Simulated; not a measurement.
# Ag2O2Ru, r2SCAN with spin-orbit coupling: a self-consistent calculation at fixed positions

Program: an electronic-structure code (development build), plane waves with its own PAW datasets. The cell is a known structure type with other elements put in, at an estimated volume. It was generated, and needn't be a real material.

## Input

Lengths are in Å, energies in eV and positions fractional. Keys for the starting density, mixing and convergence are left out.

```yaml
crystal:
  lattice:
    - [2.958143, 0.0, 0.0]
    - [-1.479072, 2.56183, 0.0]
    - [-1.479072, 0.853943, 8.149806]
  atoms:
    - { symbol: Ag, position: [0.2137, 0.7863, 0.6411] }
    - { symbol: Ag, position: [0.7863, 0.2137, 0.3589] }
    - { symbol: O, position: [0.3762, 0.6238, 0.1286] }
    - { symbol: O, position: [0.6238, 0.3762, 0.8714] }
    - { symbol: Ru, position: [0.0, 0.0, 0.0], spin: 2, spin_axis: [1.0, 0.0, 0.0] }
kpoints:
  mp_grid: { grid: [7, 7, 3], shift: [0.5, 0.5, 0.5] }
magnetization:
  noncollinear: true
  spin_orbit: true
scf:
  occupations: { method: fermi_dirac }
hamiltonian:
  pseudopotentials: { kind: paw_fr }
  xc: r2scan
basis:
  ecutwfc: 500
```

## Result

- Free energy: -22210.9578 eV per cell, -4442.1916 eV per atom (its zero depends on the PAW datasets)
- Energy extrapolated to zero smearing: -22210.9276 eV per cell
- Valence electrons: 66
- k-points at the start of the run: 74
- Spin: spinor wavefunctions
- Total spin moment of the cell: about (1.2, 0.0, 0.0) μB

Electrons near each atom are the smooth valence density's integral over a sphere (radii in Å: Ag 1.40, O 0.95, Ru 1.40). The spheres may overlap, only waves up to 11 Å⁻¹ are summed, and the values aren't ionic charges. The spin moments are the program's own, under a smooth weight round each atom that overlaps its neighbours', so an atom can show some of a neighbour's spin and they needn't add up to the total.

| Atom | Electrons | Spin moment (x, y, z), μB |
|---|---|---|
| Ag 1 | 18.03 | 0.01, 0.00, 0.00 |
| Ag 2 | 18.03 | 0.01, 0.00, 0.00 |
| O 3 | 5.79 | 0.22, 0.00, 0.00 |
| O 4 | 5.79 | 0.22, 0.00, 0.00 |
| Ru 5 | 15.86 | 0.87, 0.00, 0.00 |

Long-wave Fourier components of the smooth valence density, as its integral over the cell times exp(-iG·r), in electrons:

| h k l | d, Å | Re | Im |
|---|---|---|---|
| 0 0 1 | 8.150 | 0.13 | 0.00 |
| 0 0 2 | 4.075 | 5.47 | 0.00 |
| 0 0 3 | 2.717 | 23.1 | 0.00 |
| 0 1 0 | 2.548 | 7.54 | 0.00 |
| 1 0 0 | 2.548 | 7.54 | 0.00 |
| 1 -1 -1 | 2.548 | 7.54 | 0.00 |
| 0 1 1 | 2.507 | -11.4 | 0.00 |
| 1 0 -1 | 2.507 | -11.4 | 0.00 |
| 1 -1 0 | 2.507 | -11.4 | 0.00 |
| 0 1 -1 | 2.363 | 12.6 | 0.00 |
| 1 -1 -2 | 2.363 | 12.6 | 0.00 |
| 1 0 1 | 2.363 | 12.6 | 0.00 |
| 0 1 2 | 2.269 | 30.1 | 0.00 |
| 1 -1 1 | 2.269 | 30.1 | 0.00 |

This state isn't known to be the ground state.
